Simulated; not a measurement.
# B4COCl6, r2SCAN: a self-consistent calculation at fixed positions

Program: an electronic-structure code (development build), plane waves with its own PAW datasets. The cell matches entry 7111137 of the Crystallography Open Database, at 1.041 times its volume per atom.

## Input

Lengths are in Å, energies in eV and positions fractional. Keys for the starting density, mixing and convergence are left out.

```yaml
crystal:
  lattice:
    - [5.649613, 3.261808, 2.562512]
    - [-5.649613, 3.261808, 2.562512]
    - [0.0, -6.523616, 2.562512]
  atoms:
    - { symbol: B, position: [0.3011, 0.301, 0.3011] }
    - { symbol: B, position: [0.3183, 0.3183, 0.0671] }
    - { symbol: B, position: [0.0671, 0.3183, 0.3183] }
    - { symbol: B, position: [0.3183, 0.0671, 0.3183] }
    - { symbol: C, position: [0.5047, 0.5046, 0.5047] }
    - { symbol: O, position: [0.6484, 0.6483, 0.6484] }
    - { symbol: Cl, position: [0.11823, 0.11824, 0.79823] }
    - { symbol: Cl, position: [0.79823, 0.11823, 0.11824] }
    - { symbol: Cl, position: [0.11824, 0.79823, 0.11823] }
    - { symbol: Cl, position: [0.5373, 0.5373, 0.0806] }
    - { symbol: Cl, position: [0.0806, 0.5373, 0.5373] }
    - { symbol: Cl, position: [0.5373, 0.0806, 0.5373] }
kpoints:
  mp_grid: { grid: [3, 3, 3], shift: [0.5, 0.5, 0.5] }
magnetization:
  spin_polarized: false
scf:
  occupations: { method: fermi_dirac }
  lower_state_search: "off"
hamiltonian:
  pseudopotentials: { kind: paw }
  xc: r2scan
basis:
  ecutwfc: 500
```

## Result

- Free energy: -7954.4757 eV per cell, -662.8730 eV per atom (its zero depends on the PAW datasets)
- Energy extrapolated to zero smearing: -7954.4757 eV per cell
- Valence electrons: 64
- k-points at the start of the run: 10
- Spin: not polarised

Electrons near each atom are the smooth valence density's integral over a sphere (radii in Å: B 1.15, C 1.06, O 0.95, Cl 1.28). The spheres may overlap, only waves up to 11 Å⁻¹ are summed, and the values aren't ionic charges.

| Atom | Electrons |
|---|---|
| B 1 | 3.69 |
| B 2 | 3.21 |
| B 3 | 3.21 |
| B 4 | 3.21 |
| C 5 | 5.12 |
| O 6 | 6.06 |
| Cl 7 | 6.34 |
| Cl 8 | 6.34 |
| Cl 9 | 6.34 |
| Cl 10 | 6.34 |
| Cl 11 | 6.34 |
| Cl 12 | 6.34 |

Long-wave Fourier components of the smooth valence density, as its integral over the cell times exp(-iG·r), in electrons:

| h k l | d, Å | Re | Im |
|---|---|---|---|
| 0 0 1 | 6.045 | -3.05 | -5.57 |
| 1 0 0 | 6.045 | -3.05 | -5.57 |
| 0 1 0 | 6.045 | -3.05 | -5.57 |
| 1 0 -1 | 5.650 | 8.91 | 0.00 |
| 0 1 -1 | 5.650 | 8.91 | 0.01 |
| 1 -1 0 | 5.650 | 8.91 | -0.01 |
| 1 1 -1 | 4.128 | 7.12 | 4.29 |
| 1 -1 -1 | 4.128 | 7.12 | -4.29 |
| 1 -1 1 | 4.128 | 7.12 | 4.30 |
| 0 1 1 | 3.578 | 1.61 | -0.57 |
| 1 1 0 | 3.578 | 1.61 | -0.57 |
| 1 0 1 | 3.578 | 1.61 | -0.57 |
| 2 0 -1 | 3.333 | -14.2 | 1.81 |
| 1 0 -2 | 3.333 | -14.2 | -1.81 |

This state isn't known to be the ground state.
